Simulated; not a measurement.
# S8Tb4K2Cu2, r2SCAN: a self-consistent calculation at fixed positions

Program: an electronic-structure code (development build), plane waves with its own PAW datasets. The cell is strained, with displaced atoms. It was generated, and needn't be a real material.

## Input

Lengths are in Å, energies in eV and positions fractional. Keys for the starting density, mixing and convergence are left out.

```yaml
crystal:
  lattice:
    - [3.982678, -0.101567, 0.036287]
    - [2.163152, -6.703164, -0.050974]
    - [-0.12538, -0.141179, -13.867055]
  atoms:
    - { symbol: S, position: [0.431738, 0.141677, 0.746347] }
    - { symbol: S, position: [0.569371, 0.866448, 0.247309] }
    - { symbol: Tb, position: [0.378456, 0.269247, 0.936771] }
    - { symbol: Tb, position: [0.690254, 0.723364, 0.446507] }
    - { symbol: Tb, position: [0.598133, 0.727457, 0.065897] }
    - { symbol: Tb, position: [0.369366, 0.276901, 0.55451] }
    - { symbol: K, position: [0.123062, 0.780926, 0.742684] }
    - { symbol: K, position: [0.923494, 0.214471, 0.255604] }
    - { symbol: Cu, position: [0.83656, 0.308628, 0.747753] }
    - { symbol: Cu, position: [0.174254, 0.689475, 0.248217] }
    - { symbol: S, position: [0.284013, 0.456539, 0.390559] }
    - { symbol: S, position: [0.730065, 0.52908, 0.883941] }
    - { symbol: S, position: [0.689871, 0.522307, 0.610152] }
    - { symbol: S, position: [0.285114, 0.478656, 0.117178] }
    - { symbol: S, position: [0.01479, 0.997756, 0.998771] }
    - { symbol: S, position: [0.976639, 0.002212, 0.49675] }
kpoints:
  mp_grid: { grid: [5, 3, 2], shift: [0.0, 0.5, 0.0] }
magnetization:
  spin_polarized: false
scf:
  occupations: { method: fermi_dirac }
  lower_state_search: standard
hamiltonian:
  pseudopotentials: { kind: paw }
  xc: r2scan
basis:
  ecutwfc: 500
```

## Result

- Free energy: -63428.2538 eV per cell, -3964.2659 eV per atom (its zero depends on the PAW datasets)
- Energy extrapolated to zero smearing: -63428.1622 eV per cell
- Valence electrons: 180
- k-points at the start of the run: 16
- Spin: not polarised

Electrons near each atom are the smooth valence density's integral over a sphere (radii in Å: S 1.32, Tb 1.40, K 1.40, Cu 1.40). The spheres may overlap, only waves up to 11 Å⁻¹ are summed, and the values aren't ionic charges.

| Atom | Electrons |
|---|---|
| S 1 | 5.48 |
| S 2 | 5.47 |
| Tb 3 | 16.72 |
| Tb 4 | 16.76 |
| Tb 5 | 16.81 |
| Tb 6 | 16.83 |
| K 7 | 7.84 |
| K 8 | 7.86 |
| Cu 9 | 18.73 |
| Cu 10 | 18.67 |
| S 11 | 5.50 |
| S 12 | 5.43 |
| S 13 | 5.52 |
| S 14 | 5.48 |
| S 15 | 5.40 |
| S 16 | 5.40 |

Long-wave Fourier components of the smooth valence density, as the integral over the cell of the density times exp(-iG·r), in electrons:

| h k l | d, Å | Re | Im |
|---|---|---|---|
| 0 0 1 | 13.863 | -1.99 | -0.27 |
| 0 0 2 | 6.931 | 1.09 | -1.77 |
| 0 1 0 | 6.645 | -23.0 | -0.67 |
| 0 1 1 | 6.042 | 48.0 | 0.98 |
| 0 1 -1 | 5.943 | -45.3 | 1.36 |
| 0 1 2 | 4.848 | 7.76 | 0.62 |
| 0 1 -2 | 4.747 | -0.94 | -0.95 |
| 0 0 3 | 4.621 | -4.46 | -0.21 |
| 1 1 0 | 3.866 | -3.38 | 1.32 |
| 0 1 3 | 3.832 | 24.4 | -2.19 |
| 1 0 0 | 3.758 | -12.2 | -0.68 |
| 0 1 -3 | 3.756 | -19.4 | -2.50 |
| 1 1 -1 | 3.736 | -3.39 | -6.36 |
| 1 1 1 | 3.712 | 12.8 | -4.04 |

This state isn't known to be the ground state. Spin polarisation was switched off, and a magnetic state may lie much lower.
